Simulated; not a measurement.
# I2Sb2Se4Tl2, r2SCAN: a self-consistent calculation at fixed positions

Program: an electronic-structure code (development build), plane waves with its own PAW datasets. The cell is a known structure type with other elements put in, at an estimated volume. It was generated, and needn't be a real material.

## Input

Lengths are in Å, energies in eV and positions fractional. Keys for the starting density, mixing and convergence are left out.

```yaml
crystal:
  lattice:
    - [0.0, 4.226999, 0.0]
    - [6.974827, -2.1135, 0.0]
    - [0.234575, 0.0, -10.580873]
  atoms:
    - { symbol: I, position: [0.36336, 0.72672, 0.9229] }
    - { symbol: I, position: [0.63664, 0.27328, 0.0771] }
    - { symbol: Sb, position: [0.29385, 0.5877, 0.31524] }
    - { symbol: Sb, position: [0.70615, 0.4123, 0.68476] }
    - { symbol: Se, position: [0.07442, 0.14884, 0.74199] }
    - { symbol: Se, position: [0.92558, 0.85116, 0.25801] }
    - { symbol: Se, position: [0.3611, 0.7222, 0.55477] }
    - { symbol: Se, position: [0.6389, 0.2778, 0.44523] }
    - { symbol: Tl, position: [0.0, 0.0, 0.5] }
    - { symbol: Tl, position: [0.0, 0.0, 0.0] }
kpoints:
  mp_grid: { grid: [5, 3, 2], shift: [0.0, 0.0, 0.0] }
magnetization:
  spin_polarized: false
scf:
  occupations: { method: gaussian, width: 0.0954 }
  lower_state_search: "off"
hamiltonian:
  pseudopotentials: { kind: paw }
  xc: r2scan
basis:
  ecutwfc: 500
```

## Result

- Free energy: -72886.3130 eV per cell, -7288.6313 eV per atom (its zero depends on the PAW datasets)
- Energy extrapolated to zero smearing: -72886.3057 eV per cell
- Valence electrons: 154
- k-points at the start of the run: 16
- Spin: not polarised

Electrons near each atom are the smooth valence density's integral over a sphere (radii in Å: I 1.40, Sb 1.40, Se 1.40, Tl 1.40). The spheres may overlap, only waves up to 11 Å⁻¹ are summed, and the values aren't ionic charges.

| Atom | Electrons |
|---|---|
| I 1 | 15.09 |
| I 2 | 15.09 |
| Sb 3 | 12.77 |
| Sb 4 | 12.77 |
| Se 5 | 14.94 |
| Se 6 | 14.94 |
| Se 7 | 14.93 |
| Se 8 | 14.93 |
| Tl 9 | 11.25 |
| Tl 10 | 11.26 |

Long-wave Fourier components of the smooth valence density, as its integral over the cell times exp(-iG·r), in electrons:

| h k l | d, Å | Re | Im |
|---|---|---|---|
| 0 0 1 | 10.581 | -13.2 | 0.00 |
| 0 1 0 | 6.973 | 8.01 | 0.00 |
| 0 1 1 | 5.883 | 20.6 | 0.00 |
| 0 1 -1 | 5.764 | -3.42 | 0.00 |
| 0 0 2 | 5.290 | 13.9 | 0.00 |
| 0 1 2 | 4.260 | -5.04 | 0.00 |
| 0 1 -2 | 4.170 | 25.0 | 0.00 |
| 1 0 0 | 4.045 | 1.98 | 0.00 |
| 1 -1 0 | 4.045 | 1.98 | 0.00 |
| 1 0 1 | 3.787 | 9.94 | 0.00 |
| 1 -1 -1 | 3.787 | 9.94 | 0.00 |
| 1 0 -1 | 3.771 | -5.62 | 0.00 |
| 1 -1 1 | 3.771 | -5.62 | 0.00 |
| 0 0 3 | 3.527 | 12.6 | 0.00 |

This state isn't known to be the ground state.
